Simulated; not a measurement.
# Cd2Sb4Si2Li, r2SCAN: a self-consistent calculation at fixed positions

Program: an electronic-structure code (development build), plane waves with its own PAW datasets. The cell is disordered. It was generated, and needn't be a real material.

## Input

Lengths are in Å, energies in eV and positions fractional. Keys for the starting density, mixing and convergence are left out.

```yaml
crystal:
  lattice:
    - [6.958114, 0.195589, -0.116425]
    - [1.249661, 5.774817, -0.975811]
    - [0.217402, 0.761673, 5.946775]
  atoms:
    - { symbol: Cd, position: [0.497311, 0.310979, 0.147766] }
    - { symbol: Cd, position: [0.113141, 0.223519, 0.915572] }
    - { symbol: Sb, position: [0.023793, 0.522911, 0.497842] }
    - { symbol: Sb, position: [0.193249, 0.703609, 0.927088] }
    - { symbol: Sb, position: [0.769433, 0.659249, 0.083564] }
    - { symbol: Sb, position: [0.332058, 0.968667, 0.443332] }
    - { symbol: Si, position: [0.60947, 0.378289, 0.614442] }
    - { symbol: Si, position: [0.706311, 0.908627, 0.668439] }
    - { symbol: Li, position: [0.902123, 0.088212, 0.32272] }
kpoints:
  mp_grid: { grid: [3, 3, 3], shift: [0.5, 0.0, 0.0] }
magnetization:
  spin_polarized: false
scf:
  occupations: { method: fermi_dirac }
  lower_state_search: "off"
hamiltonian:
  pseudopotentials: { kind: paw }
  xc: r2scan
basis:
  ecutwfc: 500
```

## Result

- Free energy: -44012.7257 eV per cell, -4890.3029 eV per atom (its zero depends on the PAW datasets)
- Energy extrapolated to zero smearing: -44012.6596 eV per cell
- Valence electrons: 111
- k-points at the start of the run: 14
- Spin: not polarised

Electrons near each atom are the smooth valence density's integral over a sphere (radii in Å: Cd 1.40, Sb 1.40, Si 1.40, Li 1.40). The spheres may overlap, only waves up to 11 Å⁻¹ are summed, and the values aren't ionic charges.

| Atom | Electrons |
|---|---|
| Cd 1 | 18.62 |
| Cd 2 | 18.64 |
| Sb 3 | 12.97 |
| Sb 4 | 12.96 |
| Sb 5 | 12.95 |
| Sb 6 | 12.93 |
| Si 7 | 2.76 |
| Si 8 | 2.88 |
| Li 9 | 2.50 |

Long-wave Fourier components of the smooth valence density, as its integral over the cell times exp(-iG·r), in electrons:

| h k l | d, Å | Re | Im |
|---|---|---|---|
| 1 0 0 | 6.758 | 7.19 | -18.5 |
| 0 0 1 | 5.993 | 19.1 | -8.46 |
| 0 1 0 | 5.812 | -11.9 | -8.46 |
| 1 1 0 | 5.043 | -16.4 | -2.61 |
| 1 0 1 | 4.556 | 11.0 | 18.4 |
| 1 0 -1 | 4.415 | -10.0 | -19.8 |
| 0 1 -1 | 4.254 | -4.98 | -10.5 |
| 0 1 1 | 4.095 | -13.2 | -4.54 |
| 1 -1 0 | 3.962 | -0.57 | -18.2 |
| 1 1 -1 | 3.877 | -1.32 | 5.12 |
| 1 1 1 | 3.841 | 16.0 | 4.14 |
| 2 0 0 | 3.379 | 3.83 | -12.6 |
| 1 -1 1 | 3.375 | 6.32 | -4.30 |
| 2 1 0 | 3.282 | -22.4 | -20.0 |

This state isn't known to be the ground state.
